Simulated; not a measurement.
# CdTe, PBE: a self-consistent calculation at fixed positions

Program: an electronic-structure code (development build), plane waves with its own PAW datasets. The cell matches entry 1010536 of the Crystallography Open Database, at 1.033 times its volume per atom.

## Input

Lengths are in Å, energies in eV and positions fractional. Keys for the starting density, mixing and convergence are left out.

```yaml
crystal:
  lattice:
    - [0.0, 3.240132, 3.240132]
    - [3.240132, 0.0, 3.240132]
    - [3.240132, 3.240132, 0.0]
  atoms:
    - { symbol: Cd, position: [0.0, 0.0, 0.0] }
    - { symbol: Te, position: [0.5, 0.5, 0.5] }
kpoints:
  mp_grid: { grid: [5, 5, 5], shift: [0.0, 0.0, 0.0] }
magnetization:
  spin_polarized: false
scf:
  occupations: { method: fermi_dirac, width: 0.0109 }
  lower_state_search: "off"
hamiltonian:
  pseudopotentials: { kind: paw }
  xc: pbe
basis:
  ecutwfc: 420
```

## Result

- Free energy: -15234.7671 eV per cell, -7617.3835 eV per atom (its zero depends on the PAW datasets)
- Energy extrapolated to zero smearing: -15234.7663 eV per cell
- Valence electrons: 36
- k-points at the start of the run: 10
- Spin: not polarised

Electrons near each atom are the smooth valence density's integral over a sphere (radii in Å: Cd 1.40, Te 1.40). The spheres may overlap, only waves up to 11 Å⁻¹ are summed, and the values aren't ionic charges.

| Atom | Electrons |
|---|---|
| Cd 1 | 18.47 |
| Te 2 | 14.01 |

Long-wave Fourier components of the smooth valence density, as its integral over the cell times exp(-iG·r), in electrons:

| h k l | d, Å | Re | Im |
|---|---|---|---|
| 0 1 0 | 3.741 | 4.09 | 0.00 |
| 1 0 0 | 3.741 | 4.09 | 0.00 |
| 1 1 1 | 3.741 | 4.09 | 0.00 |
| 0 0 1 | 3.741 | 4.09 | 0.00 |
| 0 1 1 | 3.240 | 24.0 | 0.00 |
| 1 0 1 | 3.240 | 24.0 | 0.00 |
| 1 1 0 | 3.240 | 24.0 | 0.00 |
| 0 1 -1 | 2.291 | 17.9 | 0.00 |
| 1 0 -1 | 2.291 | 17.9 | 0.00 |
| 1 1 2 | 2.291 | 17.9 | 0.00 |
| 1 2 1 | 2.291 | 17.9 | 0.00 |
| 1 -1 0 | 2.291 | 17.9 | 0.00 |
| 2 1 1 | 2.291 | 17.9 | 0.00 |
| 0 1 2 | 1.954 | 3.25 | 0.00 |

This state isn't known to be the ground state.
